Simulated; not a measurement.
# Mn2W2O8, LDA: a self-consistent calculation at fixed positions

Program: an electronic-structure code (development build), plane waves with its own PAW datasets. The cell matches entry 9013908 of the Crystallography Open Database, at 0.973 times its volume per atom.

## Input

Lengths are in Å, energies in eV and positions fractional. Keys for the starting density, mixing and convergence are left out.

```yaml
crystal:
  lattice:
    - [4.78378781, 0.0, 0.0]
    - [0.0, 5.70859862, 0.0]
    - [-0.09851569, 0.0, 4.95056688]
  atoms:
    - { symbol: Mn, position: [0.5, 0.6849, 0.25] }
    - { symbol: Mn, position: [0.5, 0.3151, 0.75] }
    - { symbol: W, position: [0.0, 0.18, 0.25] }
    - { symbol: W, position: [0.0, 0.82, 0.75] }
    - { symbol: O, position: [0.211, 0.102, 0.941] }
    - { symbol: O, position: [0.789, 0.102, 0.559] }
    - { symbol: O, position: [0.789, 0.898, 0.059] }
    - { symbol: O, position: [0.211, 0.898, 0.441] }
    - { symbol: O, position: [0.25, 0.375, 0.392] }
    - { symbol: O, position: [0.75, 0.375, 0.108] }
    - { symbol: O, position: [0.75, 0.625, 0.608] }
    - { symbol: O, position: [0.25, 0.625, 0.892] }
kpoints:
  mp_grid: { grid: [4, 3, 4], shift: [0.5, 0.0, 0.5] }
magnetization:
  spin_polarized: false
scf:
  occupations: { method: fermi_dirac }
  lower_state_search: "off"
hamiltonian:
  pseudopotentials: { kind: paw }
  xc: lda
basis:
  ecutwfc: 420
```

## Result

- Free energy: -32382.4753 eV per cell, -2698.5396 eV per atom (its zero depends on the PAW datasets)
- Energy extrapolated to zero smearing: -32382.2040 eV per cell
- Valence electrons: 106
- k-points at the start of the run: 16
- Spin: not polarised

Electrons near each atom are the smooth valence density's integral over a sphere (radii in Å: Mn 1.40, W 1.40, O 0.95). The spheres may overlap, only waves up to 11 Å⁻¹ are summed, and the values aren't ionic charges.

| Atom | Electrons |
|---|---|
| Mn 1 | 14.31 |
| Mn 2 | 14.31 |
| W 3 | 13.88 |
| W 4 | 13.88 |
| O 5 | 5.75 |
| O 6 | 5.75 |
| O 7 | 5.75 |
| O 8 | 5.75 |
| O 9 | 5.74 |
| O 10 | 5.74 |
| O 11 | 5.74 |
| O 12 | 5.74 |

Long-wave Fourier components of the smooth valence density, as its integral over the cell times exp(-iG·r), in electrons:

| h k l | d, Å | Re | Im |
|---|---|---|---|
| 0 1 0 | 5.709 | 1.17 | 0.00 |
| 1 0 0 | 4.783 | 0.58 | 0.00 |
| 0 1 1 | 3.740 | 0.80 | 0.00 |
| 0 1 -1 | 3.740 | -0.80 | 0.00 |
| 1 1 0 | 3.666 | 20.2 | 0.00 |
| 1 -1 0 | 3.666 | 20.2 | 0.00 |
| 1 1 -1 | 2.968 | 30.8 | 0.00 |
| 1 -1 -1 | 2.968 | -30.8 | 0.00 |
| 1 1 1 | 2.925 | -30.1 | 0.00 |
| 1 -1 1 | 2.925 | 30.1 | 0.00 |
| 0 2 0 | 2.854 | -17.5 | 0.00 |
| 0 0 2 | 2.475 | -14.9 | 0.00 |
| 0 2 1 | 2.473 | -7.03 | 0.00 |
| 0 2 -1 | 2.473 | 7.03 | 0.00 |

This state isn't known to be the ground state.
